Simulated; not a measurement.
# Cu2Cr3O8, LDA: a self-consistent calculation at fixed positions

Program: an electronic-structure code (development build), plane waves with its own PAW datasets. The cell is a crystal's, with a point defect. It was generated, and needn't be a real material.

## Input

Lengths are in Å, energies in eV and positions fractional. Keys for the starting density, mixing and convergence are left out.

```yaml
crystal:
  lattice:
    - [-3.178591, 2.998599, 4.106769]
    - [3.047649, -2.962749, 3.977553]
    - [3.195687, 2.979845, -4.078996]
  atoms:
    - { symbol: Cu, position: [0.132166, 0.876658, 0.242323] }
    - { symbol: Cu, position: [0.855786, 0.135034, 0.746243] }
    - { symbol: Cr, position: [0.025747, 0.526275, 0.58547] }
    - { symbol: Cr, position: [0.465966, 0.546379, 0.469222] }
    - { symbol: Cr, position: [0.495331, 0.003704, 0.975002] }
    - { symbol: O, position: [0.729643, 0.275299, 0.503609] }
    - { symbol: O, position: [0.235548, 0.27746, 0.573142] }
    - { symbol: O, position: [0.25787, 0.292284, 0.053348] }
    - { symbol: O, position: [0.263757, 0.699593, 0.954551] }
    - { symbol: O, position: [0.284927, 0.737984, 0.487304] }
    - { symbol: O, position: [0.710082, 0.276509, 0.004541] }
    - { symbol: O, position: [0.689916, 0.73306, 0.923857] }
    - { symbol: O, position: [0.727421, 0.708861, 0.418896] }
kpoints:
  mp_grid: { grid: [4, 4, 4], shift: [0.0, 0.5, 0.0] }
magnetization:
  spin_polarized: false
scf:
  occupations: { method: fermi_dirac }
  lower_state_search: "off"
hamiltonian:
  pseudopotentials: { kind: paw }
  xc: lda
total_charge: 2
basis:
  ecutwfc: 420
```

## Result

- Free energy: -27529.3777 eV per cell, -2117.6444 eV per atom (its zero depends on the PAW datasets)
- Energy extrapolated to zero smearing: -27529.1989 eV per cell
- Valence electrons: 126
- k-points at the start of the run: 32
- Spin: not polarised

Electrons near each atom are the smooth valence density's integral over a sphere (radii in Å: Cu 1.40, Cr 1.40, O 0.95). The spheres may overlap, only waves up to 11 Å⁻¹ are summed, and the values aren't ionic charges.

| Atom | Electrons |
|---|---|
| Cu 1 | 18.48 |
| Cu 2 | 18.74 |
| Cr 3 | 14.37 |
| Cr 4 | 14.72 |
| Cr 5 | 13.36 |
| O 6 | 5.53 |
| O 7 | 5.35 |
| O 8 | 5.48 |
| O 9 | 5.64 |
| O 10 | 5.75 |
| O 11 | 5.39 |
| O 12 | 5.43 |
| O 13 | 5.38 |

Long-wave Fourier components of the smooth valence density, as its integral over the cell times exp(-iG·r), in electrons:

| h k l | d, Å | Re | Im |
|---|---|---|---|
| 1 0 -1 | 5.019 | 11.5 | -2.70 |
| 0 1 0 | 4.864 | 4.13 | 3.91 |
| 1 0 0 | 4.827 | 4.10 | -4.14 |
| 0 1 -1 | 4.785 | 7.27 | -1.83 |
| 0 0 1 | 4.330 | -8.77 | 6.73 |
| 1 -1 0 | 4.305 | -14.9 | 7.69 |
| 1 1 -1 | 4.040 | -8.45 | 9.33 |
| 1 -1 -1 | 3.120 | 21.0 | 5.84 |
| 2 0 -1 | 2.990 | 19.2 | -5.73 |
| 1 -1 1 | 2.989 | -37.1 | -15.0 |
| 1 1 -2 | 2.978 | -33.3 | -7.89 |
| 1 1 0 | 2.931 | 20.8 | 0.80 |
| 0 2 -1 | 2.904 | -34.0 | 7.06 |
| 1 0 -2 | 2.643 | -23.2 | 12.5 |

This state isn't known to be the ground state.
